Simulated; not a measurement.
# F6Te2O2Cs2, r2SCAN: a self-consistent calculation at fixed positions

Program: an electronic-structure code (development build), plane waves with its own PAW datasets. The cell is a known structure type with other elements put in, at an estimated volume. It was generated, and needn't be a real material.

## Input

Lengths are in Å, energies in eV and positions fractional. Keys for the starting density, mixing and convergence are left out.

```yaml
crystal:
  lattice:
    - [5.11482, 0.0, 0.0]
    - [0.0, 6.988976, 0.0]
    - [-2.23467, 0.0, 7.726994]
  atoms:
    - { symbol: F, position: [0.425, 0.035, 0.372] }
    - { symbol: F, position: [0.575, 0.535, 0.628] }
    - { symbol: Te, position: [0.0676, 0.1, 0.1826] }
    - { symbol: Te, position: [0.9324, 0.6, 0.8174] }
    - { symbol: F, position: [0.058, 0.82, 0.204] }
    - { symbol: F, position: [0.942, 0.32, 0.796] }
    - { symbol: O, position: [0.947, 0.144, 0.39] }
    - { symbol: O, position: [0.053, 0.644, 0.61] }
    - { symbol: Cs, position: [0.631, 0.586, 0.288] }
    - { symbol: Cs, position: [0.369, 0.086, 0.712] }
    - { symbol: F, position: [0.682, 0.182, 0.064] }
    - { symbol: F, position: [0.318, 0.682, 0.936] }
kpoints:
  mp_grid: { grid: [4, 3, 3], shift: [0.0, 0.5, 0.5] }
magnetization:
  spin_polarized: false
scf:
  occupations: { method: fermi_dirac }
  lower_state_search: "off"
hamiltonian:
  pseudopotentials: { kind: paw }
  xc: r2scan
basis:
  ecutwfc: 500
```

## Result

- Free energy: -31358.0756 eV per cell, -2613.1730 eV per atom (its zero depends on the PAW datasets)
- Energy extrapolated to zero smearing: -31358.0755 eV per cell
- Valence electrons: 104
- k-points at the start of the run: 14
- Spin: not polarised

Electrons near each atom are the smooth valence density's integral over a sphere (radii in Å: F 0.96, Te 1.40, O 0.95, Cs 1.40). The spheres may overlap, only waves up to 11 Å⁻¹ are summed, and the values aren't ionic charges.

| Atom | Electrons |
|---|---|
| F 1 | 6.71 |
| F 2 | 6.71 |
| Te 3 | 14.24 |
| Te 4 | 14.24 |
| F 5 | 6.73 |
| F 6 | 6.73 |
| O 7 | 5.55 |
| O 8 | 5.55 |
| Cs 9 | 6.70 |
| Cs 10 | 6.70 |
| F 11 | 6.73 |
| F 12 | 6.73 |

Long-wave Fourier components of the smooth valence density, as its integral over the cell times exp(-iG·r), in electrons:

| h k l | d, Å | Re | Im |
|---|---|---|---|
| 0 0 1 | 7.727 | 5.86 | 0.00 |
| 0 1 1 | 5.183 | -8.62 | -29.8 |
| 0 1 -1 | 5.183 | 8.62 | 29.8 |
| 1 0 0 | 4.913 | 20.1 | 0.00 |
| 1 0 -1 | 4.793 | 12.1 | 0.00 |
| 1 1 0 | 4.019 | 6.76 | -14.1 |
| 1 -1 0 | 4.019 | -6.76 | -14.1 |
| 1 1 -1 | 3.953 | 13.3 | 24.3 |
| 1 -1 -1 | 3.953 | -13.3 | 24.3 |
| 0 0 2 | 3.864 | -22.5 | 0.00 |
| 1 0 1 | 3.706 | 4.53 | 0.00 |
| 1 0 -2 | 3.555 | -16.4 | 0.00 |
| 0 2 0 | 3.494 | 2.89 | -41.1 |
| 0 1 2 | 3.381 | -2.41 | -3.94 |

This state isn't known to be the ground state.
